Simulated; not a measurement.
# Te6B4, PBE: a self-consistent calculation at fixed positions

Program: an electronic-structure code (development build), plane waves with its own PAW datasets. The cell is a known structure type with other elements put in, then strained and with its atoms displaced. It was generated, and needn't be a real material.

## Input

Lengths are in Å, energies in eV and positions fractional. Keys for the starting density, mixing and convergence are left out.

```yaml
crystal:
  lattice:
    - [3.288375, 5.686245, -0.003133]
    - [3.339119, -5.716244, 0.010622]
    - [-0.006703, 0.007278, -5.960093]
  atoms:
    - { symbol: Te, position: [0.250307, 0.246572, 0.504478] }
    - { symbol: Te, position: [0.749291, 0.750898, 0.991494] }
    - { symbol: Te, position: [0.654909, 0.064387, 0.431126] }
    - { symbol: Te, position: [0.344843, 0.926392, 0.913479] }
    - { symbol: Te, position: [0.921011, 0.346323, 0.917321] }
    - { symbol: Te, position: [0.059123, 0.6633, 0.416659] }
    - { symbol: B, position: [0.331804, 0.993116, 0.582043] }
    - { symbol: B, position: [0.671199, 0.006224, 0.068143] }
    - { symbol: B, position: [0.003942, 0.668948, 0.077313] }
    - { symbol: B, position: [0.987672, 0.30664, 0.568904] }
kpoints:
  mp_grid: { grid: [3, 3, 3], shift: [0.0, 0.5, 0.5] }
magnetization:
  spin_polarized: false
scf:
  occupations: { method: fermi_dirac }
  lower_state_search: "off"
hamiltonian:
  pseudopotentials: { kind: paw }
  xc: pbe
basis:
  ecutwfc: 420
```

## Result

- Free energy: -42495.0888 eV per cell, -4249.5089 eV per atom (its zero depends on the PAW datasets)
- Energy extrapolated to zero smearing: -42495.0881 eV per cell
- Valence electrons: 108
- k-points at the start of the run: 14
- Spin: not polarised

Electrons near each atom are the smooth valence density's integral over a sphere (radii in Å: Te 1.40, B 1.15). The spheres may overlap, only waves up to 11 Å⁻¹ are summed, and the values aren't ionic charges.

| Atom | Electrons |
|---|---|
| Te 1 | 14.52 |
| Te 2 | 14.47 |
| Te 3 | 14.46 |
| Te 4 | 14.50 |
| Te 5 | 14.44 |
| Te 6 | 14.39 |
| B 7 | 3.26 |
| B 8 | 3.13 |
| B 9 | 3.21 |
| B 10 | 3.15 |

Long-wave Fourier components of the smooth valence density, as its integral over the cell times exp(-iG·r), in electrons:

| h k l | d, Å | Re | Im |
|---|---|---|---|
| 0 0 1 | 5.960 | -0.64 | 2.48 |
| 0 1 0 | 5.752 | 12.8 | 1.01 |
| 1 0 0 | 5.707 | 11.5 | 1.65 |
| 1 -1 0 | 5.701 | -23.1 | -1.49 |
| 0 1 -1 | 4.146 | -7.94 | 17.1 |
| 0 1 1 | 4.132 | 4.60 | 19.0 |
| 1 -1 1 | 4.125 | -1.54 | -0.29 |
| 1 0 -1 | 4.124 | -5.47 | 18.9 |
| 1 0 1 | 4.121 | 5.02 | 16.5 |
| 1 -1 -1 | 4.115 | -0.37 | 1.10 |
| 1 1 0 | 3.314 | -29.3 | -0.52 |
| 1 -2 0 | 3.310 | -23.0 | 1.43 |
| 2 -1 0 | 3.284 | -22.3 | -3.01 |
| 0 0 2 | 2.980 | 41.9 | 27.5 |

This state isn't known to be the ground state.
